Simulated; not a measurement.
# Ir3ZnN, PBE: a self-consistent calculation at fixed positions

Program: an electronic-structure code (development build), plane waves with its own PAW datasets. The cell is a known structure type with other elements put in, at an estimated volume. It was generated, and needn't be a real material.

## Input

Lengths are in Å, energies in eV and positions fractional. Keys for the starting density, mixing and convergence are left out.

```yaml
crystal:
  lattice:
    - [3.90600681, 0.0, 0.0]
    - [0.0, 3.90600681, 0.0]
    - [0.0, 0.0, 3.90600681]
  atoms:
    - { symbol: Ir, position: [0.0, 0.5, 0.5], spin: 1, spin_axis: [0.08958, 0.80675, 0.58407] }
    - { symbol: Ir, position: [0.5, 0.0, 0.5], spin: 1, spin_axis: [0.6365, 0.71377, -0.29222] }
    - { symbol: Ir, position: [0.5, 0.5, 0.0], spin: 1, spin_axis: [0.79194, -0.47877, -0.37896] }
    - { symbol: Zn, position: [0.0, 0.0, 0.0] }
    - { symbol: "N", position: [0.5, 0.5, 0.5] }
kpoints:
  mp_grid: { grid: [5, 5, 5], shift: [0.0, 0.0, 0.0] }
magnetization:
  noncollinear: true
  spin_orbit: false
scf:
  occupations: { method: methfessel_paxton, width: 0.0134 }
hamiltonian:
  pseudopotentials: { kind: paw }
  xc: pbe
basis:
  ecutwfc: 420
```

## Result

- Free energy: -39505.4636 eV per cell, -7901.0927 eV per atom (its zero depends on the PAW datasets)
- Energy extrapolated to zero smearing: -39505.4635 eV per cell
- Valence electrons: 68
- k-points at the start of the run: 27
- Spin: spinor wavefunctions
- Total spin moment of the cell: about (0.3, 0.2, 0.0) μB

Electrons near each atom are the smooth valence density's integral over a sphere (radii in Å: Ir 1.40, Zn 1.40, N 1.02). The spheres may overlap, only waves up to 11 Å⁻¹ are summed, and the values aren't ionic charges. The spin moments are the program's own, under a smooth weight round each atom that overlaps its neighbours', so an atom can show some of a neighbour's spin and they needn't add up to the total.

| Atom | Electrons | Spin moment (x, y, z), μB |
|---|---|---|
| Ir 1 | 16.59 | 0.08, 0.06, -0.01 |
| Ir 2 | 16.59 | 0.08, 0.06, -0.01 |
| Ir 3 | 16.59 | 0.08, 0.06, -0.01 |
| Zn 4 | 11.57 | 0.00, 0.00, 0.00 |
| N 5 | 5.69 | 0.05, 0.04, -0.01 |

Long-wave Fourier components of the smooth valence density, as its integral over the cell times exp(-iG·r), in electrons:

| h k l | d, Å | Re | Im |
|---|---|---|---|
| 0 0 1 | 3.906 | -6.42 | 0.00 |
| 0 1 0 | 3.906 | -6.42 | 0.00 |
| 1 0 0 | 3.906 | -6.42 | 0.00 |
| 0 1 1 | 2.762 | 1.84 | 0.00 |
| 0 1 -1 | 2.762 | 1.84 | 0.00 |
| 1 0 1 | 2.762 | 1.84 | 0.00 |
| 1 0 -1 | 2.762 | 1.84 | 0.00 |
| 1 1 0 | 2.762 | 1.84 | 0.00 |
| 1 -1 0 | 2.762 | 1.84 | 0.00 |
| 1 1 1 | 2.255 | 25.4 | 0.00 |
| 1 1 -1 | 2.255 | 25.4 | 0.00 |
| 1 -1 1 | 2.255 | 25.4 | 0.00 |
| 1 -1 -1 | 2.255 | 25.4 | 0.00 |
| 0 0 2 | 1.953 | 24.6 | 0.00 |

This state isn't known to be the ground state.
